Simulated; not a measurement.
# Ba2CuFO6, r2SCAN: a self-consistent calculation at fixed positions

Program: an electronic-structure code (development build), plane waves with its own PAW datasets. The cell is disordered. It was generated, and needn't be a real material.

## Input

Lengths are in Å, energies in eV and positions fractional. Keys for the starting density, mixing and convergence are left out.

```yaml
crystal:
  lattice:
    - [5.496281, 0.805615, 0.874055]
    - [-0.790361, 4.939614, -0.337039]
    - [0.538574, -0.871405, 4.948672]
  atoms:
    - { symbol: Ba, position: [0.499541, 0.028932, 0.400312] }
    - { symbol: Ba, position: [0.923909, 0.885084, 0.760387] }
    - { symbol: Cu, position: [0.024617, 0.306063, 0.420882] }
    - { symbol: F, position: [0.051751, 0.899631, 0.218049] }
    - { symbol: O, position: [0.236535, 0.191249, 0.005302] }
    - { symbol: O, position: [0.676161, 0.510383, 0.321541] }
    - { symbol: O, position: [0.971215, 0.547667, 0.156813] }
    - { symbol: O, position: [0.524284, 0.569271, 0.930755] }
    - { symbol: O, position: [0.835752, 0.415511, 0.888166] }
    - { symbol: O, position: [0.227508, 0.661036, 0.972641] }
kpoints:
  mp_grid: { grid: [4, 4, 4], shift: [0.5, 0.5, 0.0] }
magnetization:
  spin_polarized: false
scf:
  occupations: { method: fermi_dirac }
  lower_state_search: "off"
hamiltonian:
  pseudopotentials: { kind: paw }
  xc: r2scan
basis:
  ecutwfc: 500
```

## Result

- Free energy: -22762.9703 eV per cell, -2276.2970 eV per atom (its zero depends on the PAW datasets)
- Energy extrapolated to zero smearing: -22762.8869 eV per cell
- Valence electrons: 82
- k-points at the start of the run: 32
- Spin: not polarised

Electrons near each atom are the smooth valence density's integral over a sphere (radii in Å: Ba 1.40, Cu 1.40, F 0.96, O 0.95). The spheres may overlap, only waves up to 11 Å⁻¹ are summed, and the values aren't ionic charges.

| Atom | Electrons |
|---|---|
| Ba 1 | 7.36 |
| Ba 2 | 7.49 |
| Cu 3 | 18.59 |
| F 4 | 6.82 |
| O 5 | 5.48 |
| O 6 | 5.51 |
| O 7 | 5.50 |
| O 8 | 5.40 |
| O 9 | 5.48 |
| O 10 | 5.50 |

Long-wave Fourier components of the smooth valence density, as its integral over the cell times exp(-iG·r), in electrons:

| h k l | d, Å | Re | Im |
|---|---|---|---|
| 1 0 0 | 5.467 | 23.8 | -1.07 |
| 0 1 0 | 4.848 | -10.7 | -8.32 |
| 0 0 1 | 4.755 | 2.01 | -14.3 |
| 1 0 1 | 4.091 | -9.28 | -13.4 |
| 0 1 -1 | 3.930 | -0.13 | 12.9 |
| 1 1 0 | 3.696 | -4.45 | -17.6 |
| 1 -1 0 | 3.562 | -0.31 | 1.74 |
| 1 -1 1 | 3.470 | 3.30 | -8.67 |
| 1 0 -1 | 3.233 | -4.22 | 3.27 |
| 0 1 1 | 3.031 | -9.54 | 14.8 |
| 1 1 -1 | 2.970 | 16.5 | 2.98 |
| 1 1 1 | 2.869 | 2.27 | 13.7 |
| 2 0 0 | 2.733 | 17.2 | -6.47 |
| 2 0 1 | 2.652 | -25.9 | -5.98 |

This state isn't known to be the ground state.
